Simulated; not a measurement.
# O6Na4K2B2, a composed functional: a self-consistent calculation at fixed positions

Program: an electronic-structure code (development build), plane waves with its own PAW datasets. The cell is a known structure type with other elements put in, at an estimated volume, with no exact symmetry. It was generated, and needn't be a real material.

## Input

Lengths are in Å, energies in eV and positions fractional. Keys for the starting density, mixing and convergence are left out.

```yaml
crystal:
  lattice:
    - [6.08621317, -0.06646122, -0.02022561]
    - [-0.06165178, 5.65694213, 0.04447575]
    - [-0.01864885, 0.04420652, 5.69756062]
  atoms:
    - { symbol: O, position: [0.250698, 0.748847, 0.039182] }
    - { symbol: O, position: [0.74897, 0.249388, 0.96098] }
    - { symbol: Na, position: [0.475961, 0.749832, 0.366231] }
    - { symbol: Na, position: [0.023928, 0.755148, 0.371142] }
    - { symbol: Na, position: [0.975832, 0.254427, 0.629473] }
    - { symbol: Na, position: [0.519658, 0.251599, 0.63336] }
    - { symbol: O, position: [0.252194, 0.962219, 0.654832] }
    - { symbol: O, position: [0.251562, 0.539013, 0.655823] }
    - { symbol: O, position: [0.752527, 0.03147, 0.346625] }
    - { symbol: O, position: [0.746704, 0.466207, 0.347454] }
    - { symbol: K, position: [0.746023, 0.749487, 0.918608] }
    - { symbol: K, position: [0.25223, 0.257506, 0.076641] }
    - { symbol: B, position: [0.250887, 0.753367, 0.797313] }
    - { symbol: B, position: [0.751792, 0.249794, 0.205443] }
kpoints:
  mp_grid: { grid: [3, 3, 3], shift: [0.5, 0.0, 0.0] }
magnetization:
  spin_polarized: false
scf:
  occupations: { method: fermi_dirac }
  lower_state_search: "off"
hamiltonian:
  pseudopotentials: { kind: paw }
  xc: { exchange: { slater: 0.6, pbe: 0.4 }, correlation: pbe }
basis:
  ecutwfc: 420
```

## Result

- Free energy: -12515.2946 eV per cell, -893.9496 eV per atom (its zero depends on the PAW datasets)
- Energy extrapolated to zero smearing: -12515.2946 eV per cell
- Valence electrons: 96
- k-points at the start of the run: 14
- Spin: not polarised

Electrons near each atom are the smooth valence density's integral over a sphere (radii in Å: O 0.95, Na 1.40, K 1.40, B 1.15). The spheres may overlap, only waves up to 11 Å⁻¹ are summed, and the values aren't ionic charges.

| Atom | Electrons |
|---|---|
| O 1 | 5.79 |
| O 2 | 5.77 |
| Na 3 | 8.49 |
| Na 4 | 8.48 |
| Na 5 | 8.46 |
| Na 6 | 8.48 |
| O 7 | 5.76 |
| O 8 | 5.73 |
| O 9 | 5.73 |
| O 10 | 5.72 |
| K 11 | 7.84 |
| K 12 | 7.84 |
| B 13 | 4.87 |
| B 14 | 4.62 |

Long-wave Fourier components of the smooth valence density, as its integral over the cell times exp(-iG·r), in electrons:

| h k l | d, Å | Re | Im |
|---|---|---|---|
| 1 0 0 | 6.085 | -0.54 | -0.22 |
| 0 0 1 | 5.697 | -9.48 | 0.29 |
| 0 1 0 | 5.655 | -0.37 | 0.42 |
| 1 -1 0 | 4.188 | -10.2 | 0.33 |
| 1 0 -1 | 4.172 | -9.72 | 0.02 |
| 1 0 1 | 4.146 | 8.76 | -0.27 |
| 1 1 0 | 4.098 | 10.7 | 0.16 |
| 0 1 1 | 4.045 | 11.2 | -0.49 |
| 0 1 -1 | 3.983 | -11.7 | 0.00 |
| 1 -1 -1 | 3.400 | 4.24 | 0.86 |
| 1 -1 1 | 3.349 | 4.90 | 0.00 |
| 1 1 1 | 3.338 | -4.84 | -0.15 |
| 1 1 -1 | 3.316 | -4.85 | 0.66 |
| 2 0 0 | 3.042 | -14.5 | 0.46 |

This state isn't known to be the ground state.
